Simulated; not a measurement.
# Cu5Y, PBE: a self-consistent calculation at fixed positions

Program: an electronic-structure code (development build), plane waves with its own PAW datasets. The cell is strained, with displaced atoms. It was generated, and needn't be a real material.

## Input

Lengths are in Å, energies in eV and positions fractional. Keys for the starting density, mixing and convergence are left out.

```yaml
crystal:
  lattice:
    - [4.98549, 0.008767, 0.027138]
    - [-2.485153, 4.311558, 0.000593]
    - [0.022215, 0.013387, 4.124223]
  atoms:
    - { symbol: Cu, position: [0.503054, 0.000573, 0.511199] }
    - { symbol: Cu, position: [0.503845, 0.511913, 0.490442] }
    - { symbol: Cu, position: [0.999422, 0.492342, 0.497512] }
    - { symbol: Cu, position: [0.337355, 0.675073, 0.00388] }
    - { symbol: Cu, position: [0.681257, 0.341843, 0.993613] }
    - { symbol: "Y", position: [0.995034, 0.01239, 0.002147] }
kpoints:
  mp_grid: { grid: [4, 4, 5], shift: [0.5, 0.5, 0.5] }
magnetization:
  spin_polarized: false
scf:
  occupations: { method: fermi_dirac }
  lower_state_search: "off"
hamiltonian:
  pseudopotentials: { kind: paw }
  xc: pbe
basis:
  ecutwfc: 420
```

## Result

- Free energy: -36975.7322 eV per cell, -6162.6220 eV per atom (its zero depends on the PAW datasets)
- Energy extrapolated to zero smearing: -36975.6790 eV per cell
- Valence electrons: 106
- k-points at the start of the run: 40
- Spin: not polarised

Electrons near each atom are the smooth valence density's integral over a sphere (radii in Å: Cu 1.40, Y 1.40). The spheres may overlap, only waves up to 11 Å⁻¹ are summed, and the values aren't ionic charges.

| Atom | Electrons |
|---|---|
| Cu 1 | 18.84 |
| Cu 2 | 18.83 |
| Cu 3 | 18.85 |
| Cu 4 | 18.79 |
| Cu 5 | 18.78 |
| Y 6 | 8.89 |

Long-wave Fourier components of the smooth valence density, as its integral over the cell times exp(-iG·r), in electrons:

| h k l | d, Å | Re | Im |
|---|---|---|---|
| 1 0 0 | 4.324 | -24.8 | 1.93 |
| 0 1 0 | 4.316 | -25.8 | 0.69 |
| 1 -1 0 | 4.311 | -26.8 | 2.74 |
| 0 0 1 | 4.124 | -9.19 | 0.07 |
| 1 0 1 | 3.003 | 5.21 | -0.23 |
| 0 1 1 | 2.991 | 6.02 | 1.94 |
| 1 -1 1 | 2.989 | 5.19 | -2.83 |
| 0 1 -1 | 2.972 | 4.27 | -1.86 |
| 1 -1 -1 | 2.971 | 3.47 | 0.91 |
| 1 0 -1 | 2.966 | 6.79 | 0.78 |
| 1 1 0 | 2.496 | 17.0 | -4.82 |
| 2 -1 0 | 2.493 | 17.1 | -1.40 |
| 1 -2 0 | 2.488 | 17.2 | -0.71 |
| 2 0 0 | 2.162 | 26.0 | 0.81 |

This state isn't known to be the ground state.
